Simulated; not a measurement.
# S4Cr2Cu2, r2SCAN: a self-consistent calculation at fixed positions

Program: an electronic-structure code (development build), plane waves with its own PAW datasets. The cell is a crystal's, with a point defect. It was generated, and needn't be a real material. It carries a charge of -1 e.

## Input

Lengths are in Å, energies in eV and positions fractional. Keys for the starting density, mixing and convergence are left out.

```yaml
crystal:
  lattice:
    - [5.412334, 3.018706, 0.114714]
    - [-1.832799, 3.068395, 0.051397]
    - [0.070975, -1.898453, 6.232651]
  atoms:
    - { symbol: S, position: [0.367321, 0.134578, 0.178022] }
    - { symbol: S, position: [0.913263, 0.630585, 0.226234] }
    - { symbol: Cr, position: [0.108699, 0.409082, 0.759413] }
    - { symbol: S, position: [0.624302, 0.889868, 0.757268] }
    - { symbol: Cu, position: [0.422661, 0.330633, 0.550156] }
    - { symbol: Cu, position: [0.921672, 0.785288, 0.573809] }
    - { symbol: S, position: [0.992947, 0.070047, 0.019279] }
    - { symbol: Cr, position: [0.497734, 0.42889, 0.993737] }
kpoints:
  mp_grid: { grid: [3, 5, 3], shift: [0.5, 0.0, 0.0] }
magnetization:
  spin_polarized: false
scf:
  occupations: { method: fermi_dirac, width: 0.0254 }
  lower_state_search: "off"
hamiltonian:
  pseudopotentials: { kind: paw }
  xc: r2scan
total_charge: -1
basis:
  ecutwfc: 500
```

## Result

- Free energy: -23635.3424 eV per cell, -2954.4178 eV per atom (its zero depends on the PAW datasets)
- Energy extrapolated to zero smearing: -23635.3310 eV per cell
- Valence electrons: 91
- k-points at the start of the run: 23
- Spin: not polarised

Electrons near each atom are the smooth valence density's integral over a sphere (radii in Å: S 1.32, Cr 1.40, Cu 1.40). The spheres may overlap, only waves up to 11 Å⁻¹ are summed, and the values aren't ionic charges.

| Atom | Electrons |
|---|---|
| S 1 | 5.67 |
| S 2 | 5.49 |
| Cr 3 | 13.36 |
| S 4 | 5.49 |
| Cu 5 | 18.59 |
| Cu 6 | 18.95 |
| S 7 | 5.49 |
| Cr 8 | 13.68 |

Long-wave Fourier components of the smooth valence density, as the integral over the cell of the density times exp(-iG·r), in electrons:

| h k l | d, Å | Re | Im |
|---|---|---|---|
| 0 0 1 | 6.272 | -11.4 | 21.5 |
| 1 0 0 | 6.147 | -0.55 | -5.48 |
| 1 0 -1 | 4.695 | -9.59 | -6.98 |
| 1 0 1 | 4.138 | -4.04 | 5.09 |
| 0 1 0 | 3.462 | -16.6 | -7.78 |
| 0 1 -1 | 3.408 | -3.19 | -0.06 |
| 0 0 2 | 3.136 | 16.4 | -22.1 |
| 1 -1 0 | 3.096 | 29.7 | -15.6 |
| 2 0 0 | 3.073 | 31.5 | 18.1 |
| 1 1 -1 | 2.993 | 23.3 | -14.1 |
| 1 -1 1 | 2.968 | -18.0 | 19.0 |
| 1 0 -2 | 2.947 | -16.8 | 4.95 |
| 1 1 0 | 2.943 | -9.63 | 33.7 |
| 2 0 -1 | 2.908 | -9.80 | -27.8 |

This state isn't known to be the ground state. Spin polarisation was switched off, and a magnetic state may lie much lower.
